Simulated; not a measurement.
# Cu2Ag2SeS, PBE: a self-consistent calculation at fixed positions

Program: an electronic-structure code (development build), plane waves with its own PAW datasets. The cell is a crystal's, with a point defect. It was generated, and needn't be a real material.

## Input

Lengths are in Å, energies in eV and positions fractional. Keys for the starting density, mixing and convergence are left out.

```yaml
crystal:
  lattice:
    - [2.143122, 3.580397, -0.036845]
    - [2.117881, -3.564914, 0.121863]
    - [-0.166874, 0.191087, -8.08065]
  atoms:
    - { symbol: Cu, position: [0.467349, 0.552398, 0.727738] }
    - { symbol: Cu, position: [0.511261, 0.405965, 0.24561] }
    - { symbol: Ag, position: [0.96598, 0.981503, 0.501467] }
    - { symbol: Ag, position: [0.030221, 0.975257, 0.974774] }
    - { symbol: Se, position: [0.774145, 0.230368, 0.743344] }
    - { symbol: S, position: [0.244837, 0.804275, 0.263492] }
kpoints:
  mp_grid: { grid: [5, 5, 3], shift: [0.5, 0.5, 0.5] }
magnetization:
  spin_polarized: false
scf:
  occupations: { method: gaussian, width: 0.0147 }
  lower_state_search: "off"
hamiltonian:
  pseudopotentials: { kind: paw }
  xc: pbe
basis:
  ecutwfc: 420
```

## Result

- Free energy: -34802.5398 eV per cell, -5800.4233 eV per atom (its zero depends on the PAW datasets)
- Energy extrapolated to zero smearing: -34802.5398 eV per cell
- Valence electrons: 98
- k-points at the start of the run: 38
- Spin: not polarised

Electrons near each atom are the smooth valence density's integral over a sphere (radii in Å: Cu 1.40, Ag 1.40, Se 1.40, S 1.32). The spheres may overlap, only waves up to 11 Å⁻¹ are summed, and the values aren't ionic charges.

| Atom | Electrons |
|---|---|
| Cu 1 | 18.60 |
| Cu 2 | 18.46 |
| Ag 3 | 18.04 |
| Ag 4 | 17.86 |
| Se 5 | 15.23 |
| S 6 | 5.33 |

Long-wave Fourier components of the smooth valence density, as its integral over the cell times exp(-iG·r), in electrons:

| h k l | d, Å | Re | Im |
|---|---|---|---|
| 0 0 1 | 8.069 | -3.34 | 12.5 |
| 0 0 2 | 4.035 | -19.0 | -1.42 |
| 1 0 0 | 3.671 | -1.15 | 6.80 |
| 0 1 0 | 3.643 | 2.97 | -8.65 |
| 1 -1 0 | 3.570 | 38.3 | -2.98 |
| 0 1 -1 | 3.396 | 0.55 | -1.19 |
| 1 0 -1 | 3.356 | 11.6 | -9.49 |
| 1 0 1 | 3.327 | -8.46 | -0.87 |
| 1 -1 1 | 3.322 | -22.2 | -12.3 |
| 0 1 1 | 3.250 | 1.79 | 0.81 |
| 1 -1 -1 | 3.210 | 18.5 | -1.92 |
| 0 1 -2 | 2.786 | 46.4 | 6.93 |
| 1 -1 2 | 2.737 | 14.6 | -3.06 |
| 1 0 -2 | 2.731 | 46.6 | -13.5 |

This state isn't known to be the ground state.
